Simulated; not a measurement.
# Ca2H2I2, r2SCAN: a self-consistent calculation at fixed positions

Program: an electronic-structure code (development build), plane waves with its own PAW datasets. The cell is a slab in vacuum. It was generated, and needn't be a real material.

## Input

Lengths are in Å, energies in eV and positions fractional. Keys for the starting density, mixing and convergence are left out.

```yaml
crystal:
  lattice:
    - [8.986088, 0.0, 0.0]
    - [-0.007627, -4.079098, 0.0]
    - [0.0, 0.0, 14.448055]
  atoms:
    - { symbol: Ca, position: [0.156252, 0.454108, 0.083692] }
    - { symbol: Ca, position: [0.865017, 0.003966, 0.190396] }
    - { symbol: H, position: [0.021738, 0.027205, 0.056849] }
    - { symbol: H, position: [0.035998, 0.461916, 0.216122] }
    - { symbol: I, position: [0.695186, 0.509912, 0.073992] }
    - { symbol: I, position: [0.324639, 0.02013, 0.227976] }
kpoints:
  mp_grid: { grid: [2, 5, 1], shift: [0.5, 0.5, 0.0] }
magnetization:
  spin_polarized: false
scf:
  occupations: { method: fermi_dirac }
  lower_state_search: "off"
hamiltonian:
  pseudopotentials: { kind: paw }
  xc: r2scan
basis:
  ecutwfc: 500
```

## Result

- Free energy: -18736.1147 eV per cell, -3122.6858 eV per atom (its zero depends on the PAW datasets)
- Energy extrapolated to zero smearing: -18736.1147 eV per cell
- Valence electrons: 56
- k-points at the start of the run: 5
- Spin: not polarised

Electrons near each atom are the smooth valence density's integral over a sphere (radii in Å: Ca 1.40, H 0.66, I 1.40). The spheres may overlap, only waves up to 11 Å⁻¹ are summed, and the values aren't ionic charges.

| Atom | Electrons |
|---|---|
| Ca 1 | 8.34 |
| Ca 2 | 8.31 |
| H 3 | 0.65 |
| H 4 | 0.63 |
| I 5 | 15.14 |
| I 6 | 15.10 |

Long-wave Fourier components of the smooth valence density, as the integral over the cell of the density times exp(-iG·r), in electrons:

| h k l | d, Å | Re | Im |
|---|---|---|---|
| 0 0 1 | 14.448 | 30.1 | -39.1 |
| 1 0 0 | 8.986 | 0.30 | -0.37 |
| 1 0 1 | 7.631 | -3.50 | 7.72 |
| 1 0 -1 | 7.631 | 7.17 | 7.21 |
| 0 0 2 | 7.224 | -7.90 | -31.3 |
| 1 0 2 | 5.630 | 7.23 | 10.6 |
| 1 0 -2 | 5.630 | -3.96 | 16.3 |
| 0 0 3 | 4.816 | -10.4 | -5.45 |
| 2 0 0 | 4.493 | -19.7 | 2.01 |
| 2 0 1 | 4.290 | -2.20 | 3.72 |
| 2 0 -1 | 4.290 | -20.8 | -22.2 |
| 1 0 3 | 4.245 | 11.7 | -0.93 |
| 1 0 -3 | 4.245 | -17.2 | 5.23 |
| 0 1 0 | 4.079 | 0.22 | -3.34 |

This state isn't known to be the ground state.
